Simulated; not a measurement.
# O6Li2I2, a composed functional: a self-consistent calculation at fixed positions

Program: an electronic-structure code (development build), plane waves with its own PAW datasets. The cell is a slab in vacuum. It was generated, and needn't be a real material.

## Input

Lengths are in Å, energies in eV and positions fractional. Keys for the starting density, mixing and convergence are left out.

```yaml
crystal:
  lattice:
    - [5.068157, 0.0, 0.0]
    - [-0.012509, 5.359955, 0.0]
    - [0.0, 0.0, 17.375429]
  atoms:
    - { symbol: O, position: [0.93723, 0.331636, 0.011921] }
    - { symbol: O, position: [0.406525, 0.08929, 0.073181] }
    - { symbol: O, position: [0.926343, 0.796797, 0.05056] }
    - { symbol: O, position: [0.378374, 0.233582, 0.230014] }
    - { symbol: O, position: [0.903639, 0.443818, 0.162804] }
    - { symbol: O, position: [0.429886, 0.731902, 0.179524] }
    - { symbol: Li, position: [0.674825, 0.528031, 0.243528] }
    - { symbol: Li, position: [0.177626, 0.487078, 0.248516] }
    - { symbol: I, position: [0.236706, 0.993887, 0.163593] }
    - { symbol: I, position: [0.747928, 0.569635, 0.067623] }
kpoints:
  mp_grid: { grid: [4, 4, 1], shift: [0.0, 0.5, 0.0] }
magnetization:
  spin_polarized: false
scf:
  occupations: { method: fermi_dirac, width: 0.0285 }
  lower_state_search: "off"
hamiltonian:
  pseudopotentials: { kind: paw }
  xc: { exchange: r2scan, correlation: pbe }
basis:
  ecutwfc: 500
```

## Result

- Free energy: -18864.4176 eV per cell, -1886.4418 eV per atom (its zero depends on the PAW datasets)
- Energy extrapolated to zero smearing: -18864.4176 eV per cell
- Valence electrons: 76
- k-points at the start of the run: 8
- Spin: not polarised

Electrons near each atom are the smooth valence density's integral over a sphere (radii in Å: O 0.95, Li 1.40, I 1.40). The spheres may overlap, only waves up to 11 Å⁻¹ are summed, and the values aren't ionic charges.

| Atom | Electrons |
|---|---|
| O 1 | 5.63 |
| O 2 | 5.62 |
| O 3 | 6.13 |
| O 4 | 5.80 |
| O 5 | 5.74 |
| O 6 | 5.90 |
| Li 7 | 3.16 |
| Li 8 | 3.55 |
| I 9 | 15.99 |
| I 10 | 16.68 |

Long-wave Fourier components of the smooth valence density, as the integral over the cell of the density times exp(-iG·r), in electrons:

| h k l | d, Å | Re | Im |
|---|---|---|---|
| 0 0 1 | 17.375 | 47.6 | -48.1 |
| 0 0 2 | 8.688 | -0.21 | -46.2 |
| 0 0 3 | 5.792 | -13.9 | -14.5 |
| 0 1 0 | 5.360 | -4.96 | 1.68 |
| 0 1 1 | 5.122 | -3.64 | 3.68 |
| 0 1 -1 | 5.122 | -4.92 | 3.48 |
| 1 0 0 | 5.068 | 1.96 | -1.56 |
| 1 0 1 | 4.865 | -3.61 | 11.1 |
| 1 0 -1 | 4.865 | 15.4 | 3.23 |
| 0 1 2 | 4.562 | 0.16 | 2.21 |
| 0 1 -2 | 4.562 | -11.5 | 5.05 |
| 1 0 2 | 4.378 | 8.40 | 19.9 |
| 1 0 -2 | 4.378 | 12.4 | 20.0 |
| 0 0 4 | 4.344 | 1.64 | -0.89 |

This state isn't known to be the ground state.
